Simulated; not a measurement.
# CoSmNi2Te2Zn, PBE: a self-consistent calculation at fixed positions

Program: an electronic-structure code (development build), plane waves with its own PAW datasets. The cell is a stack of two films. It was generated, and needn't be a real material.

## Input

Lengths are in Å, energies in eV and positions fractional. Keys for the starting density, mixing and convergence are left out.

```yaml
crystal:
  lattice:
    - [3.656667, 0.038906, 0.040401]
    - [0.038906, 3.498359, -0.025116]
    - [0.140787, -0.087523, 11.945681]
  atoms:
    - { symbol: Co, position: [0.094568, 0.087442, 0.199268] }
    - { symbol: Sm, position: [0.598721, 0.592252, 0.063634] }
    - { symbol: Ni, position: [0.984417, 0.469509, 0.369556] }
    - { symbol: Ni, position: [0.522909, 0.007486, 0.696056] }
    - { symbol: Te, position: [0.512996, 0.472823, 0.552419] }
    - { symbol: Te, position: [0.035778, 0.000223, 0.54234] }
    - { symbol: Zn, position: [0.072214, 0.482896, 0.864342] }
kpoints:
  mp_grid: { grid: [5, 5, 2], shift: [0.5, 0.0, 0.0] }
magnetization:
  spin_polarized: true
scf:
  occupations: { method: fermi_dirac }
hamiltonian:
  pseudopotentials: { kind: paw }
  xc: pbe
basis:
  ecutwfc: 420
```

## Result

- Free energy: -42319.4747 eV per cell, -6045.6392 eV per atom (its zero depends on the PAW datasets)
- Energy extrapolated to zero smearing: -42319.2868 eV per cell
- Valence electrons: 113
- k-points at the start of the run: 26
- Spin: collinear
- Total spin moment of the cell: about 4.3 μB

Electrons near each atom are the smooth valence density's integral over a sphere (radii in Å: Co 1.39, Sm 1.40, Ni 1.38, Te 1.40, Zn 1.40). The spheres may overlap, only waves up to 11 Å⁻¹ are summed, and the values aren't ionic charges. The spin moments are the program's own, from other spheres that don't overlap.

| Atom | Electrons | Spin moment, μB |
|---|---|---|
| Co 1 | 16.17 | -1.73 |
| Sm 2 | 13.79 | 5.69 |
| Ni 3 | 17.36 | -0.25 |
| Ni 4 | 17.70 | -0.01 |
| Te 5 | 14.88 | 0.00 |
| Te 6 | 14.83 | 0.00 |
| Zn 7 | 10.93 | 0.01 |

Long-wave Fourier components of the smooth valence density, as its integral over the cell times exp(-iG·r), in electrons:

| h k l | d, Å | Re | Im |
|---|---|---|---|
| 0 0 1 | 11.942 | -20.3 | -0.23 |
| 0 0 2 | 5.971 | 3.59 | -17.2 |
| 0 0 3 | 3.981 | -5.12 | 3.41 |
| 1 0 0 | 3.655 | 11.2 | -3.75 |
| 1 0 1 | 3.518 | -6.03 | -26.1 |
| 0 1 0 | 3.498 | -5.48 | -7.87 |
| 1 0 -1 | 3.473 | -1.00 | 26.2 |
| 0 1 -1 | 3.370 | -0.66 | -3.15 |
| 0 1 1 | 3.343 | -9.82 | 14.7 |
| 1 0 2 | 3.150 | -1.81 | 37.3 |
| 1 0 -2 | 3.086 | -6.73 | -23.0 |
| 0 1 -2 | 3.038 | -23.3 | 38.8 |
| 0 1 2 | 2.998 | -19.9 | -22.3 |
| 0 0 4 | 2.986 | -8.62 | -4.61 |

This state isn't known to be the ground state. An open f shell has many self-consistent states, and a run often ends in a higher one.
